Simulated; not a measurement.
# SeRb2Cl6, a composed functional: a self-consistent calculation at fixed positions

Program: an electronic-structure code (development build), plane waves with its own PAW datasets. The cell matches entry 1010186 of the Crystallography Open Database, at 1.036 times its volume per atom.

## Input

Lengths are in Å, energies in eV and positions fractional. Keys for the starting density, mixing and convergence are left out.

```yaml
crystal:
  lattice:
    - [0.0, 5.047614, 5.047614]
    - [5.047614, 0.0, 5.047614]
    - [5.047614, 5.047614, 0.0]
  atoms:
    - { symbol: Se, position: [0.0, 0.0, 0.0] }
    - { symbol: Rb, position: [0.25, 0.25, 0.25] }
    - { symbol: Rb, position: [0.75, 0.75, 0.75] }
    - { symbol: Cl, position: [0.76, 0.24, 0.24] }
    - { symbol: Cl, position: [0.24, 0.76, 0.24] }
    - { symbol: Cl, position: [0.24, 0.76, 0.76] }
    - { symbol: Cl, position: [0.76, 0.24, 0.76] }
    - { symbol: Cl, position: [0.24, 0.24, 0.76] }
    - { symbol: Cl, position: [0.76, 0.76, 0.24] }
kpoints:
  mp_grid: { grid: [2, 2, 2], shift: [0, 0, 0] }
magnetization:
  spin_polarized: false
scf:
  occupations: { method: fermi_dirac }
hamiltonian:
  pseudopotentials: { kind: paw }
  xc:
    exchange: pbe
    correlation: pbe
    exx: [{ coeff: 0.314, omega: 1.005 }, { coeff: 0.087 }]
basis:
  ecutwfc: 420
```

## Result

The hybrid ran on the mesh above. Its free energy and density were then corrected to a 3×3×3 mesh, by adding the change that a PBE run showed between the two meshes.

- Free energy: -18501.0884 eV per cell, -2055.6765 eV per atom (its zero depends on the PAW datasets)
- Valence electrons: 76
- k-points at the start of the run: 3
- Spin: not polarised

Electrons near each atom are the smooth valence density's integral over a sphere (radii in Å: Se 1.40, Rb 1.40, Cl 1.28). The spheres may overlap, only waves up to 11 Å⁻¹ are summed, and the values aren't ionic charges.

| Atom | Electrons |
|---|---|
| Se 1 | 14.77 |
| Rb 2 | 7.44 |
| Rb 3 | 7.44 |
| Cl 4 | 6.19 |
| Cl 5 | 6.19 |
| Cl 6 | 6.19 |
| Cl 7 | 6.19 |
| Cl 8 | 6.19 |
| Cl 9 | 6.19 |

Long-wave Fourier components of the smooth valence density, as its integral over the cell times exp(-iG·r), in electrons:

| h k l | d, Å | Re | Im |
|---|---|---|---|
| 0 1 0 | 5.829 | 16.1 | 0.00 |
| 1 0 0 | 5.829 | 16.1 | 0.00 |
| 1 1 1 | 5.829 | 16.1 | 0.00 |
| 0 0 1 | 5.829 | 16.1 | 0.00 |
| 0 1 1 | 5.048 | 11.5 | 0.00 |
| 1 0 1 | 5.048 | 11.5 | 0.00 |
| 1 1 0 | 5.048 | 11.5 | 0.00 |
| 1 2 1 | 3.569 | 13.1 | 0.00 |
| 1 -1 0 | 3.569 | 13.1 | 0.00 |
| 2 1 1 | 3.569 | 13.1 | 0.00 |
| 0 1 -1 | 3.569 | 13.1 | 0.00 |
| 1 0 -1 | 3.569 | 13.1 | 0.00 |
| 1 1 2 | 3.569 | 13.1 | 0.00 |
| 0 2 1 | 3.044 | 10.2 | 0.00 |

This state isn't known to be the ground state.
